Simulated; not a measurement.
# Sn2NdCr2, r2SCAN: a self-consistent calculation at fixed positions

Program: an electronic-structure code (development build), plane waves with its own PAW datasets. The cell is a known structure type with other elements put in, at an estimated volume. It was generated, and needn't be a real material.

## Input

Lengths are in Å, energies in eV and positions fractional. Keys for the starting density, mixing and convergence are left out.

```yaml
crystal:
  lattice:
    - [0.0, 4.32317308, 0.0]
    - [4.32317308, 0.0, 0.0]
    - [2.16158654, 2.16158654, -4.98498567]
  atoms:
    - { symbol: Sn, position: [0.375, 0.375, 0.25] }
    - { symbol: Sn, position: [0.625, 0.625, 0.75] }
    - { symbol: Nd, position: [0.0, 0.0, 0.0] }
    - { symbol: Cr, position: [0.75, 0.25, 0.5] }
    - { symbol: Cr, position: [0.25, 0.75, 0.5] }
kpoints:
  mp_grid: { grid: [5, 5, 4], shift: [0.5, 0.5, 0.0] }
magnetization:
  spin_polarized: false
scf:
  occupations: { method: fermi_dirac }
  lower_state_search: standard
hamiltonian:
  pseudopotentials: { kind: paw }
  xc: r2scan
basis:
  ecutwfc: 500
```

## Result

- Free energy: -26182.5242 eV per cell, -5236.5048 eV per atom (its zero depends on the PAW datasets)
- Energy extrapolated to zero smearing: -26182.2767 eV per cell
- Valence electrons: 70
- k-points at the start of the run: 33
- Spin: not polarised

Electrons near each atom are the smooth valence density's integral over a sphere (radii in Å: Sn 1.40, Nd 1.40, Cr 1.40). The spheres may overlap, only waves up to 11 Å⁻¹ are summed, and the values aren't ionic charges.

| Atom | Electrons |
|---|---|
| Sn 1 | 12.89 |
| Sn 2 | 12.89 |
| Nd 3 | 11.54 |
| Cr 4 | 13.61 |
| Cr 5 | 13.61 |

Long-wave Fourier components of the smooth valence density, as its integral over the cell times exp(-iG·r), in electrons:

| h k l | d, Å | Re | Im |
|---|---|---|---|
| 0 0 1 | 4.985 | -13.7 | 0.00 |
| 0 1 0 | 3.966 | -5.44 | 0.00 |
| 0 1 1 | 3.966 | -5.44 | 0.00 |
| 1 0 0 | 3.966 | -5.44 | 0.00 |
| 1 0 1 | 3.966 | -5.44 | 0.00 |
| 1 1 1 | 3.057 | 4.25 | 0.00 |
| 1 -1 0 | 3.057 | 4.25 | 0.00 |
| 0 1 2 | 2.635 | 15.6 | 0.00 |
| 0 1 -1 | 2.635 | 15.6 | 0.00 |
| 1 0 2 | 2.635 | 15.6 | 0.00 |
| 1 0 -1 | 2.635 | 15.6 | 0.00 |
| 1 1 0 | 2.606 | 22.2 | 0.00 |
| 1 1 2 | 2.606 | 22.2 | 0.00 |
| 1 -1 1 | 2.606 | 22.2 | 0.00 |

This state isn't known to be the ground state.
